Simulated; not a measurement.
# Cu2Ir4S8, r2SCAN: a self-consistent calculation at fixed positions

Program: an electronic-structure code (development build), plane waves with its own PAW datasets. The cell is strained, with displaced atoms. It was generated, and needn't be a real material.

## Input

Lengths are in Å, energies in eV and positions fractional. Keys for the starting density, mixing and convergence are left out.

```yaml
crystal:
  lattice:
    - [0.007702, 6.698311, 0.004991]
    - [6.68956, 0.007702, -0.008638]
    - [3.354939, 3.349362, -4.899147]
  atoms:
    - { symbol: Cu, position: [0.992724, 0.972243, 0.014036] }
    - { symbol: Cu, position: [0.778652, 0.248225, 0.483104] }
    - { symbol: Ir, position: [0.86338, 0.59715, 0.772759] }
    - { symbol: Ir, position: [0.355666, 0.615489, 0.267986] }
    - { symbol: Ir, position: [0.370918, 0.609561, 0.785257] }
    - { symbol: Ir, position: [0.378677, 0.147687, 0.230796] }
    - { symbol: S, position: [0.654162, 0.429703, 0.188317] }
    - { symbol: S, position: [0.168334, 0.395287, 0.657734] }
    - { symbol: S, position: [0.179615, 0.362473, 0.238185] }
    - { symbol: S, position: [0.10829, 0.865263, 0.763842] }
    - { symbol: S, position: [0.173266, 0.877984, 0.168203] }
    - { symbol: S, position: [0.607568, 0.38633, 0.775976] }
    - { symbol: S, position: [0.622968, 0.868772, 0.270283] }
    - { symbol: S, position: [0.591946, 0.835814, 0.798716] }
kpoints:
  mp_grid: { grid: [3, 3, 4], shift: [0.0, 0.0, 0.5] }
magnetization:
  spin_polarized: false
scf:
  occupations: { method: fermi_dirac }
  lower_state_search: "off"
hamiltonian:
  pseudopotentials: { kind: paw }
  xc: r2scan
basis:
  ecutwfc: 500
```

## Result

- Free energy: -68301.8948 eV per cell, -4878.7068 eV per atom (its zero depends on the PAW datasets)
- Energy extrapolated to zero smearing: -68301.8036 eV per cell
- Valence electrons: 154
- k-points at the start of the run: 18
- Spin: not polarised

Electrons near each atom are the smooth valence density's integral over a sphere (radii in Å: Cu 1.40, Ir 1.40, S 1.32). The spheres may overlap, only waves up to 11 Å⁻¹ are summed, and the values aren't ionic charges.

| Atom | Electrons |
|---|---|
| Cu 1 | 19.90 |
| Cu 2 | 18.74 |
| Ir 3 | 16.53 |
| Ir 4 | 17.18 |
| Ir 5 | 16.53 |
| Ir 6 | 16.63 |
| S 7 | 5.96 |
| S 8 | 6.23 |
| S 9 | 6.55 |
| S 10 | 5.75 |
| S 11 | 6.04 |
| S 12 | 6.03 |
| S 13 | 5.65 |
| S 14 | 5.82 |

Long-wave Fourier components of the smooth valence density, as its integral over the cell times exp(-iG·r), in electrons:

| h k l | d, Å | Re | Im |
|---|---|---|---|
| 1 0 0 | 5.533 | -2.65 | -5.59 |
| 0 1 1 | 5.531 | -4.74 | 1.49 |
| 1 0 1 | 5.525 | -8.63 | 1.95 |
| 0 1 0 | 5.518 | -9.97 | 3.69 |
| 0 0 1 | 4.897 | 8.67 | -3.60 |
| 1 1 1 | 4.739 | 7.10 | 3.51 |
| 1 -1 0 | 4.728 | 3.60 | 1.03 |
| 1 1 2 | 3.407 | 31.3 | 4.53 |
| 1 -1 -1 | 3.406 | 28.7 | -10.4 |
| 1 1 0 | 3.404 | 30.3 | 1.84 |
| 1 -1 1 | 3.397 | 31.5 | -11.6 |
| 2 0 1 | 3.349 | 30.5 | 3.60 |
| 0 2 1 | 3.345 | 29.5 | 9.92 |
| 0 1 2 | 2.937 | 24.0 | -30.9 |

This state isn't known to be the ground state.
